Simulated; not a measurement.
# Si2DyAu2, PBE: a self-consistent calculation at fixed positions

Program: an electronic-structure code (development build), plane waves with its own PAW datasets. The cell is strained, with displaced atoms. It was generated, and needn't be a real material.

## Input

Lengths are in Å, energies in eV and positions fractional. Keys for the starting density, mixing and convergence are left out.

```yaml
crystal:
  lattice:
    - [-0.058359, 4.255303, -0.078137]
    - [4.237622, -0.058359, -0.04294]
    - [2.141296, 2.192485, -5.148265]
  atoms:
    - { symbol: Si, position: [0.408314, 0.408443, 0.208067], spin: 1.84 }
    - { symbol: Si, position: [0.590701, 0.613712, 0.800974], spin: 1.84 }
    - { symbol: Dy, position: [0.01526, 0.002614, 0.999408], spin: 1.84 }
    - { symbol: Au, position: [0.729246, 0.260369, 0.500852], spin: 1.84 }
    - { symbol: Au, position: [0.23766, 0.728595, 0.504075], spin: 1.84 }
kpoints:
  mp_grid: { grid: [5, 5, 4], shift: [0.0, 0.5, 0.5] }
magnetization:
  spin_polarized: true
scf:
  occupations: { method: fermi_dirac, width: 0.01 }
hamiltonian:
  pseudopotentials: { kind: paw }
  xc: pbe
basis:
  ecutwfc: 420
```

## Result

- Free energy: -38178.0100 eV per cell, -7635.6020 eV per atom (its zero depends on the PAW datasets)
- Valence electrons: 66
- Spin: collinear
- Total spin moment of the cell: about 4.5 μB

Electrons near each atom are the smooth valence density's integral over a sphere (radii in Å: Si 1.40, Dy 1.40, Au 1.40). The spheres may overlap, only waves up to 11 Å⁻¹ are summed, and the values aren't ionic charges. The spin moments are the program's own, from other spheres that don't overlap.

| Atom | Electrons | Spin moment, μB |
|---|---|---|
| Si 1 | 3.76 | -0.01 |
| Si 2 | 3.74 | -0.01 |
| Dy 3 | 17.80 | 4.57 |
| Au 4 | 18.00 | -0.01 |
| Au 5 | 18.00 | -0.01 |

Long-wave Fourier components of the smooth valence density, as its integral over the cell times exp(-iG·r), in electrons:

| h k l | d, Å | Re | Im |
|---|---|---|---|
| 0 0 1 | 5.084 | -13.7 | 0.51 |
| 1 0 1 | 3.976 | 12.9 | -1.22 |
| 0 1 1 | 3.940 | 14.3 | 0.17 |
| 0 1 0 | 3.881 | 8.88 | -0.12 |
| 1 0 0 | 3.872 | 10.7 | -1.51 |
| 1 -1 0 | 3.044 | -8.56 | -2.48 |
| 1 1 1 | 2.960 | -8.50 | -4.42 |
| 1 0 2 | 2.700 | 11.1 | -1.12 |
| 0 1 2 | 2.674 | 10.2 | -0.15 |
| 1 -1 1 | 2.625 | 31.9 | 0.25 |
| 0 1 -1 | 2.620 | 13.9 | -0.13 |
| 1 1 2 | 2.604 | 31.7 | 0.97 |
| 1 0 -1 | 2.604 | 11.8 | -1.07 |
| 1 -1 -1 | 2.598 | 31.8 | 0.82 |

This state isn't known to be the ground state. An open f shell has many self-consistent states, and a run often ends in a higher one.
